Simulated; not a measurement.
# Mn2Li4O6, r2SCAN: a self-consistent calculation at fixed positions

Program: an electronic-structure code (development build), plane waves with its own PAW datasets. The cell is strained, with displaced atoms. It was generated, and needn't be a real material.

## Input

Lengths are in Å, energies in eV and positions fractional. Keys for the starting density, mixing and convergence are left out.

```yaml
crystal:
  lattice:
    - [2.497236, 4.330927, 0.001341]
    - [2.512518, -4.33977, 0.000137]
    - [1.699016, -0.003671, -4.817019]
  atoms:
    - { symbol: Mn, position: [0.163432, 0.835602, 0.994311] }
    - { symbol: Mn, position: [0.848038, 0.173189, 0.003933] }
    - { symbol: Li, position: [0.503351, 0.511719, 0.007397] }
    - { symbol: Li, position: [0.006726, 0.995913, 0.485979] }
    - { symbol: Li, position: [0.652953, 0.324779, 0.49443] }
    - { symbol: Li, position: [0.343921, 0.671823, 0.501406] }
    - { symbol: O, position: [0.229076, 0.230253, 0.767931] }
    - { symbol: O, position: [0.771268, 0.770899, 0.234287] }
    - { symbol: O, position: [0.567655, 0.935759, 0.782785] }
    - { symbol: O, position: [0.067721, 0.425517, 0.241966] }
    - { symbol: O, position: [0.422547, 0.059865, 0.215942] }
    - { symbol: O, position: [0.951971, 0.583683, 0.768838] }
kpoints:
  mp_grid: { grid: [4, 4, 4], shift: [0.0, 0.5, 0.0] }
magnetization:
  spin_polarized: false
scf:
  occupations: { method: fermi_dirac, width: 0.0114 }
  lower_state_search: "off"
hamiltonian:
  pseudopotentials: { kind: paw }
  xc: r2scan
basis:
  ecutwfc: 500
```

## Result

- Free energy: -12046.3273 eV per cell, -1003.8606 eV per atom (its zero depends on the PAW datasets)
- Energy extrapolated to zero smearing: -12046.3270 eV per cell
- Valence electrons: 78
- k-points at the start of the run: 32
- Spin: not polarised

Electrons near each atom are the smooth valence density's integral over a sphere (radii in Å: Mn 1.40, Li 1.40, O 0.95). The spheres may overlap, only waves up to 11 Å⁻¹ are summed, and the values aren't ionic charges.

| Atom | Electrons |
|---|---|
| Mn 1 | 15.64 |
| Mn 2 | 15.41 |
| Li 3 | 3.44 |
| Li 4 | 3.28 |
| Li 5 | 3.34 |
| Li 6 | 3.44 |
| O 7 | 5.70 |
| O 8 | 5.71 |
| O 9 | 5.70 |
| O 10 | 5.69 |
| O 11 | 5.71 |
| O 12 | 5.70 |

Long-wave Fourier components of the smooth valence density, as its integral over the cell times exp(-iG·r), in electrons:

| h k l | d, Å | Re | Im |
|---|---|---|---|
| 0 0 1 | 4.817 | 24.8 | -0.30 |
| 1 -1 0 | 4.335 | -12.2 | 0.22 |
| 0 1 0 | 4.155 | 11.4 | 0.27 |
| 1 0 0 | 4.143 | 12.3 | -1.43 |
| 0 1 1 | 3.732 | 11.0 | 0.03 |
| 1 0 1 | 3.723 | 12.4 | -0.33 |
| 1 -1 -1 | 3.223 | -9.45 | 0.71 |
| 1 -1 1 | 3.222 | -8.11 | -0.61 |
| 0 1 -1 | 2.771 | 8.04 | -0.16 |
| 1 0 -1 | 2.768 | 5.95 | -0.32 |
| 1 1 1 | 2.470 | 11.9 | -1.41 |
| 1 -2 0 | 2.469 | -14.5 | -0.80 |
| 2 -1 0 | 2.462 | -14.0 | 0.94 |
| 0 1 2 | 2.412 | 5.18 | -0.32 |

This state isn't known to be the ground state.
